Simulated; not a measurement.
# Ga16Ni8Y8, r2SCAN: a self-consistent calculation at fixed positions

Program: an electronic-structure code (development build), plane waves with its own PAW datasets. The cell is disordered. It was generated, and needn't be a real material.

## Input

Lengths are in Å, energies in eV and positions fractional. Keys for the starting density, mixing and convergence are left out.

```yaml
crystal:
  lattice:
    - [8.231899, 0.205592, -0.110498]
    - [-0.684846, 8.367569, 2.488337]
    - [0.708105, -0.75907, 8.440801]
  atoms:
    - { symbol: Ga, position: [0.156505, 0.303895, 0.159809] }
    - { symbol: Ga, position: [0.97355, 0.930345, 0.418394] }
    - { symbol: Ga, position: [0.399857, 0.807976, 0.74588] }
    - { symbol: Ga, position: [0.914254, 0.533765, 0.987596] }
    - { symbol: Ga, position: [0.175273, 0.951748, 0.626875] }
    - { symbol: Ga, position: [0.624314, 0.571481, 0.472262] }
    - { symbol: Ga, position: [0.614769, 0.008663, 0.152301] }
    - { symbol: Ga, position: [0.416436, 0.851061, 0.017973] }
    - { symbol: Ga, position: [0.709862, 0.359014, 0.71493] }
    - { symbol: Ga, position: [0.128229, 0.71398, 0.839864] }
    - { symbol: Ga, position: [0.751903, 0.748105, 0.228852] }
    - { symbol: Ga, position: [0.631574, 0.686309, 0.861995] }
    - { symbol: Ga, position: [0.572502, 0.199119, 0.366336] }
    - { symbol: Ga, position: [0.70839, 0.94672, 0.898466] }
    - { symbol: Ga, position: [0.106451, 0.44461, 0.800716] }
    - { symbol: Ga, position: [0.061178, 0.18638, 0.454035] }
    - { symbol: Ni, position: [0.043672, 0.805881, 0.151426] }
    - { symbol: Ni, position: [0.295289, 0.52995, 0.979578] }
    - { symbol: Ni, position: [0.124116, 0.191097, 0.728354] }
    - { symbol: Ni, position: [0.442226, 0.670948, 0.269475] }
    - { symbol: Ni, position: [0.448109, 0.541001, 0.720036] }
    - { symbol: Ni, position: [0.276096, 0.724261, 0.50172] }
    - { symbol: Ni, position: [0.16889, 0.560409, 0.237908] }
    - { symbol: Ni, position: [0.002324, 0.942013, 0.878195] }
    - { symbol: "Y", position: [0.851679, 0.409962, 0.319172] }
    - { symbol: "Y", position: [0.632935, 0.890037, 0.484415] }
    - { symbol: "Y", position: [0.453001, 0.123717, 0.77274] }
    - { symbol: "Y", position: [0.296533, 0.023931, 0.293211] }
    - { symbol: "Y", position: [0.580794, 0.385975, 0.057925] }
    - { symbol: "Y", position: [0.896431, 0.201589, 0.99506] }
    - { symbol: "Y", position: [0.891494, 0.649016, 0.638098] }
    - { symbol: "Y", position: [0.336949, 0.381513, 0.480784] }
kpoints:
  mp_grid: { grid: [3, 2, 2], shift: [0.0, 0.5, 0.0] }
magnetization:
  spin_polarized: false
scf:
  occupations: { method: fermi_dirac, width: 0.0617 }
  lower_state_search: "off"
hamiltonian:
  pseudopotentials: { kind: paw }
  xc: r2scan
basis:
  ecutwfc: 500
```

## Result

- Free energy: -138285.0417 eV per cell, -4321.4076 eV per atom (its zero depends on the PAW datasets)
- Energy extrapolated to zero smearing: -138284.9174 eV per cell
- Valence electrons: 440
- k-points at the start of the run: 6
- Spin: not polarised

Electrons near each atom are the smooth valence density's integral over a sphere (radii in Å: Ga 1.40, Ni 1.38, Y 1.40). The spheres may overlap, only waves up to 11 Å⁻¹ are summed, and the values aren't ionic charges.

| Atom | Electrons |
|---|---|
| Ga 1 | 12.24 |
| Ga 2 | 12.24 |
| Ga 3 | 12.60 |
| Ga 4 | 12.28 |
| Ga 5 | 12.47 |
| Ga 6 | 12.47 |
| Ga 7 | 12.36 |
| Ga 8 | 12.26 |
| Ga 9 | 12.05 |
| Ga 10 | 12.54 |
| Ga 11 | 12.14 |
| Ga 12 | 12.28 |
| Ga 13 | 12.29 |
| Ga 14 | 12.30 |
| Ga 15 | 12.30 |
| Ga 16 | 12.34 |
| Ni 17 | 17.40 |
| Ni 18 | 17.75 |
| Ni 19 | 17.72 |
| Ni 20 | 17.67 |
| Ni 21 | 17.68 |
| Ni 22 | 17.49 |
| Ni 23 | 17.57 |
| Ni 24 | 17.69 |
| Y 25 | 8.97 |
| Y 26 | 9.02 |
| Y 27 | 8.92 |
| Y 28 | 8.97 |
| Y 29 | 8.88 |
| Y 30 | 8.95 |
| Y 31 | 9.03 |
| Y 32 | 8.93 |

Long-wave Fourier components of the smooth valence density, as its integral over the cell times exp(-iG·r), in electrons:

| h k l | d, Å | Re | Im |
|---|---|---|---|
| 0 1 0 | 8.574 | -21.1 | 59.6 |
| 0 0 1 | 8.322 | 17.3 | 11.5 |
| 1 0 0 | 8.195 | 3.97 | -46.2 |
| 0 1 1 | 6.655 | -0.01 | 13.7 |
| 1 -1 0 | 6.151 | 9.44 | 36.1 |
| 1 0 1 | 6.089 | 26.8 | 13.7 |
| 1 1 0 | 5.721 | 32.2 | -4.69 |
| 1 0 -1 | 5.618 | 6.18 | 6.74 |
| 0 1 -1 | 5.463 | -13.6 | 12.3 |
| 1 1 1 | 5.186 | 8.12 | 51.9 |
| 1 -1 -1 | 5.146 | -27.8 | 3.77 |
| 1 -1 1 | 4.769 | -15.8 | 39.1 |
| 1 1 -1 | 4.351 | -48.3 | 14.0 |
| 0 2 0 | 4.287 | 3.28 | -2.74 |

This state isn't known to be the ground state.
